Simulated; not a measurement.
# Ge12Zn12Li12, r2SCAN: a self-consistent calculation at fixed positions

Program: an electronic-structure code (development build), plane waves with its own PAW datasets. The cell is a slab in vacuum. It was generated, and needn't be a real material.

## Input

Lengths are in Å, energies in eV and positions fractional. Keys for the starting density, mixing and convergence are left out.

```yaml
crystal:
  lattice:
    - [4.290857, 0.0, 0.0]
    - [0.021455, 9.367606, 0.0]
    - [0.0, 0.0, 22.80112]
  atoms:
    - { symbol: Ge, position: [0.251042, 0.004711, 0.080561] }
    - { symbol: Ge, position: [0.762074, 0.01867, 0.246541] }
    - { symbol: Ge, position: [0.266844, 0.024727, 0.404759] }
    - { symbol: Ge, position: [0.773061, 0.042678, 0.566361] }
    - { symbol: Zn, position: [0.254588, 0.302451, 0.082925] }
    - { symbol: Zn, position: [0.764706, 0.318322, 0.246245] }
    - { symbol: Zn, position: [0.293899, 0.321998, 0.406295] }
    - { symbol: Zn, position: [0.777025, 0.324968, 0.574676] }
    - { symbol: Zn, position: [0.250072, 0.71069, 0.080914] }
    - { symbol: Zn, position: [0.752964, 0.723372, 0.245998] }
    - { symbol: Zn, position: [0.274945, 0.726164, 0.408748] }
    - { symbol: Zn, position: [0.764494, 0.743469, 0.570863] }
    - { symbol: Li, position: [0.757913, 0.510479, 0.133476] }
    - { symbol: Li, position: [0.260417, 0.523379, 0.298377] }
    - { symbol: Li, position: [0.765034, 0.526112, 0.463423] }
    - { symbol: Li, position: [0.284315, 0.554994, 0.624939] }
    - { symbol: Zn, position: [0.749489, 0.995097, 0.022136] }
    - { symbol: Zn, position: [0.26646, 0.015702, 0.192041] }
    - { symbol: Zn, position: [0.773468, 0.027611, 0.353096] }
    - { symbol: Zn, position: [0.276191, 0.047165, 0.518374] }
    - { symbol: Li, position: [0.748965, 0.172408, 0.134393] }
    - { symbol: Li, position: [0.250146, 0.187087, 0.299007] }
    - { symbol: Li, position: [0.767157, 0.200493, 0.463212] }
    - { symbol: Li, position: [0.269585, 0.209851, 0.626014] }
    - { symbol: Li, position: [0.782168, 0.85516, 0.136324] }
    - { symbol: Li, position: [0.275399, 0.856784, 0.298065] }
    - { symbol: Li, position: [0.76245, 0.868208, 0.461975] }
    - { symbol: Li, position: [0.270954, 0.895174, 0.621735] }
    - { symbol: Ge, position: [0.740563, 0.365812, 0.029318] }
    - { symbol: Ge, position: [0.238057, 0.368805, 0.194546] }
    - { symbol: Ge, position: [0.753972, 0.399695, 0.350532] }
    - { symbol: Ge, position: [0.276448, 0.411316, 0.514669] }
    - { symbol: Ge, position: [0.749327, 0.645811, 0.028453] }
    - { symbol: Ge, position: [0.253046, 0.657965, 0.184757] }
    - { symbol: Ge, position: [0.761609, 0.677214, 0.354407] }
    - { symbol: Ge, position: [0.293026, 0.670982, 0.515081] }
kpoints:
  mp_grid: { grid: [4, 2, 1], shift: [0.5, 0.5, 0.0] }
magnetization:
  spin_polarized: false
scf:
  occupations: { method: fermi_dirac }
  lower_state_search: "off"
hamiltonian:
  pseudopotentials: { kind: paw }
  xc: r2scan
basis:
  ecutwfc: 500
```

## Result

- Free energy: -94007.7361 eV per cell, -2611.3260 eV per atom (its zero depends on the PAW datasets)
- Energy extrapolated to zero smearing: -94007.5412 eV per cell
- Valence electrons: 348
- k-points at the start of the run: 4
- Spin: not polarised

Electrons near each atom are the smooth valence density's integral over a sphere (radii in Å: Ge 1.40, Zn 1.40, Li 1.40). The spheres may overlap, only waves up to 11 Å⁻¹ are summed, and the values aren't ionic charges.

| Atom | Electrons |
|---|---|
| Ge 1 | 12.97 |
| Ge 2 | 13.09 |
| Ge 3 | 13.06 |
| Ge 4 | 13.05 |
| Zn 5 | 11.26 |
| Zn 6 | 11.39 |
| Zn 7 | 11.27 |
| Zn 8 | 11.16 |
| Zn 9 | 11.35 |
| Zn 10 | 11.28 |
| Zn 11 | 11.34 |
| Zn 12 | 11.17 |
| Li 13 | 2.68 |
| Li 14 | 2.66 |
| Li 15 | 2.71 |
| Li 16 | 2.40 |
| Zn 17 | 11.01 |
| Zn 18 | 11.34 |
| Zn 19 | 11.40 |
| Zn 20 | 11.36 |
| Li 21 | 2.62 |
| Li 22 | 2.65 |
| Li 23 | 2.65 |
| Li 24 | 2.49 |
| Li 25 | 2.64 |
| Li 26 | 2.64 |
| Li 27 | 2.61 |
| Li 28 | 2.46 |
| Ge 29 | 12.77 |
| Ge 30 | 12.98 |
| Ge 31 | 13.02 |
| Ge 32 | 13.02 |
| Ge 33 | 12.78 |
| Ge 34 | 12.96 |
| Ge 35 | 13.05 |
| Ge 36 | 13.10 |

Long-wave Fourier components of the smooth valence density, as the integral over the cell of the density times exp(-iG·r), in electrons:

| h k l | d, Å | Re | Im |
|---|---|---|---|
| 0 0 1 | 22.801 | -53.1 | -143 |
| 0 0 2 | 11.401 | 55.2 | -45.5 |
| 0 1 0 | 9.368 | 4.85 | 0.29 |
| 0 1 1 | 8.665 | -2.37 | 0.69 |
| 0 1 -1 | 8.665 | -4.59 | 2.67 |
| 0 0 3 | 7.600 | -5.74 | -3.56 |
| 0 1 2 | 7.238 | -3.71 | -0.84 |
| 0 1 -2 | 7.238 | -0.14 | 5.40 |
| 0 1 3 | 5.902 | 5.25 | 2.99 |
| 0 1 -3 | 5.902 | -3.87 | -2.96 |
| 0 0 4 | 5.700 | 12.9 | -55.1 |
| 0 1 4 | 4.870 | -6.46 | -3.87 |
| 0 1 -4 | 4.870 | -4.94 | 3.14 |
| 0 2 0 | 4.684 | 3.31 | -1.67 |

This state isn't known to be the ground state.
